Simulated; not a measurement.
# Pb4Pt, PBE: a self-consistent calculation at fixed positions

Program: an electronic-structure code (development build), plane waves with its own PAW datasets. The cell is a known structure type with other elements put in, then strained and with its atoms displaced. It was generated, and needn't be a real material.

## Input

Lengths are in Å, energies in eV and positions fractional. Keys for the starting density, mixing and convergence are left out.

```yaml
crystal:
  lattice:
    - [-3.260094, 3.300611, 3.282491]
    - [3.268554, -3.279471, 3.269811]
    - [3.23542, 3.254797, -3.26135]
  atoms:
    - { symbol: Pb, position: [0.500285, 0.500629, 0.503618] }
    - { symbol: Pb, position: [0.505069, 0.011143, 0.005621] }
    - { symbol: Pb, position: [0.996774, 0.98985, 0.492019] }
    - { symbol: Pb, position: [0.999622, 0.493273, 0.001531] }
    - { symbol: Pt, position: [0.993112, 0.998903, 0.995455] }
kpoints:
  mp_grid: { grid: [4, 4, 4], shift: [0.0, 0.5, 0.5] }
magnetization:
  spin_polarized: false
scf:
  occupations: { method: fermi_dirac }
  lower_state_search: "off"
hamiltonian:
  pseudopotentials: { kind: paw }
  xc: pbe
basis:
  ecutwfc: 420
```

## Result

- Free energy: -60147.6840 eV per cell, -12029.5368 eV per atom (its zero depends on the PAW datasets)
- Energy extrapolated to zero smearing: -60147.6451 eV per cell
- Valence electrons: 74
- k-points at the start of the run: 32
- Spin: not polarised

Electrons near each atom are the smooth valence density's integral over a sphere (radii in Å: Pb 1.40, Pt 1.40). The spheres may overlap, only waves up to 11 Å⁻¹ are summed, and the values aren't ionic charges.

| Atom | Electrons |
|---|---|
| Pb 1 | 12.05 |
| Pb 2 | 12.05 |
| Pb 3 | 12.05 |
| Pb 4 | 12.05 |
| Pt 5 | 17.12 |

Long-wave Fourier components of the smooth valence density, as its integral over the cell times exp(-iG·r), in electrons:

| h k l | d, Å | Re | Im |
|---|---|---|---|
| 1 0 0 | 4.649 | 14.4 | 1.21 |
| 1 -1 0 | 4.635 | 14.4 | 0.11 |
| 0 1 0 | 4.622 | 14.4 | -0.36 |
| 0 1 -1 | 4.619 | 14.4 | -1.16 |
| 1 0 -1 | 4.610 | 14.4 | 0.83 |
| 0 0 1 | 4.600 | 14.4 | -0.34 |
| 1 -1 1 | 3.278 | -20.7 | 1.26 |
| 1 1 -1 | 3.276 | -20.7 | -0.06 |
| 1 -1 -1 | 3.252 | -20.5 | 0.30 |
| 2 -1 0 | 2.684 | 9.67 | 0.92 |
| 2 0 -1 | 2.679 | 9.66 | 0.41 |
| 1 1 0 | 2.676 | 9.67 | 1.38 |
| 1 -2 1 | 2.675 | 9.65 | -0.24 |
| 1 0 1 | 2.673 | 9.65 | 0.47 |

This state isn't known to be the ground state.
